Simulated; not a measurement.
# Ni2LaH2, r2SCAN: a self-consistent calculation at fixed positions

Program: an electronic-structure code (development build), plane waves with its own PAW datasets. The cell is a known structure type with other elements put in, at an estimated volume. It was generated, and needn't be a real material.

## Input

Lengths are in Å, energies in eV and positions fractional. Keys for the starting density, mixing and convergence are left out.

```yaml
crystal:
  lattice:
    - [0.0, 3.73997242, 0.0]
    - [3.73997242, 0.0, 0.0]
    - [1.86998572, 1.86998572, -4.41996741]
  atoms:
    - { symbol: Ni, position: [0.75, 0.25, 0.5] }
    - { symbol: Ni, position: [0.25, 0.75, 0.5] }
    - { symbol: La, position: [0.0, 0.0, 0.0] }
    - { symbol: H, position: [0.375, 0.375, 0.25] }
    - { symbol: H, position: [0.625, 0.625, 0.75] }
kpoints:
  mp_grid: { grid: [5, 5, 4], shift: [0.0, 0.0, 0.0] }
magnetization:
  spin_polarized: false
scf:
  occupations: { method: tetrahedron }
  lower_state_search: "off"
hamiltonian:
  pseudopotentials: { kind: paw }
  xc: r2scan
basis:
  ecutwfc: 500
```

## Result

- Free energy: -17986.8464 eV per cell, -3597.3693 eV per atom (its zero depends on the PAW datasets)
- Valence electrons: 49
- k-points at the start of the run: 33
- Spin: not polarised

Electrons near each atom are the smooth valence density's integral over a sphere (radii in Å: Ni 1.38, La 1.40, H 0.66). The spheres may overlap, only waves up to 11 Å⁻¹ are summed, and the values aren't ionic charges.

| Atom | Electrons |
|---|---|
| Ni 1 | 17.62 |
| Ni 2 | 17.62 |
| La 3 | 8.33 |
| H 4 | 0.55 |
| H 5 | 0.55 |

Long-wave Fourier components of the smooth valence density, as its integral over the cell times exp(-iG·r), in electrons:

| h k l | d, Å | Re | Im |
|---|---|---|---|
| 0 0 1 | 4.420 | -24.8 | 0.00 |
| 0 1 0 | 3.444 | 3.95 | 0.00 |
| 0 1 1 | 3.444 | 3.95 | 0.00 |
| 1 0 0 | 3.444 | 3.95 | 0.00 |
| 1 0 1 | 3.444 | 3.95 | 0.00 |
| 1 1 1 | 2.645 | -21.3 | 0.00 |
| 1 -1 0 | 2.645 | -21.3 | 0.00 |
| 0 1 2 | 2.315 | 2.94 | 0.00 |
| 1 0 2 | 2.315 | 2.94 | 0.00 |
| 0 1 -1 | 2.315 | 2.94 | 0.00 |
| 1 0 -1 | 2.315 | 2.94 | 0.00 |
| 1 1 0 | 2.269 | 25.3 | 0.00 |
| 1 1 2 | 2.269 | 25.3 | 0.00 |
| 1 -1 1 | 2.269 | 25.3 | 0.00 |

This state isn't known to be the ground state.
